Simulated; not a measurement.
# Li2PbCd, PBE: a self-consistent calculation at fixed positions

Program: an electronic-structure code (development build), plane waves with its own PAW datasets. The cell matches entry 1524769 of the Crystallography Open Database, at 0.993 times its volume per atom.

## Input

Lengths are in Å, energies in eV and positions fractional. Keys for the starting density, mixing and convergence are left out.

```yaml
crystal:
  lattice:
    - [0.0, 3.410797, 3.410797]
    - [3.410797, 0.0, 3.410797]
    - [3.410797, 3.410797, 0.0]
  atoms:
    - { symbol: Li, position: [0.25, 0.25, 0.25] }
    - { symbol: Pb, position: [0.0, 0.0, 0.0] }
    - { symbol: Cd, position: [0.75, 0.75, 0.75] }
    - { symbol: Li, position: [0.5, 0.5, 0.5] }
kpoints:
  mp_grid: { grid: [5, 5, 5], shift: [0.0, 0.0, 0.0] }
magnetization:
  spin_polarized: false
scf:
  occupations: { method: fermi_dirac }
  lower_state_search: "off"
hamiltonian:
  pseudopotentials: { kind: paw }
  xc: pbe
basis:
  ecutwfc: 420
```

## Result

- Free energy: -20571.0703 eV per cell, -5142.7676 eV per atom (its zero depends on the PAW datasets)
- Energy extrapolated to zero smearing: -20571.0483 eV per cell
- Valence electrons: 40
- k-points at the start of the run: 10
- Spin: not polarised

Electrons near each atom are the smooth valence density's integral over a sphere (radii in Å: Li 1.40, Pb 1.40, Cd 1.40). The spheres may overlap, only waves up to 11 Å⁻¹ are summed, and the values aren't ionic charges.

| Atom | Electrons |
|---|---|
| Li 1 | 2.60 |
| Pb 2 | 12.17 |
| Cd 3 | 18.79 |
| Li 4 | 2.55 |

Long-wave Fourier components of the smooth valence density, as its integral over the cell times exp(-iG·r), in electrons:

| h k l | d, Å | Re | Im |
|---|---|---|---|
| 0 0 1 | 3.938 | 7.43 | 13.5 |
| 0 1 0 | 3.938 | 7.43 | 13.5 |
| 1 0 0 | 3.938 | 7.43 | 13.5 |
| 1 1 1 | 3.938 | 7.43 | -13.5 |
| 0 1 1 | 3.411 | -6.07 | 0.00 |
| 1 0 1 | 3.411 | -6.07 | 0.00 |
| 1 1 0 | 3.411 | -6.07 | 0.00 |
| 0 1 -1 | 2.412 | 20.2 | 0.00 |
| 1 0 -1 | 2.412 | 20.2 | 0.00 |
| 1 1 2 | 2.412 | 20.2 | 0.00 |
| 1 2 1 | 2.412 | 20.2 | 0.00 |
| 1 -1 0 | 2.412 | 20.2 | 0.00 |
| 2 1 1 | 2.412 | 20.2 | 0.00 |
| 0 1 2 | 2.057 | 2.90 | -8.01 |

This state isn't known to be the ground state.
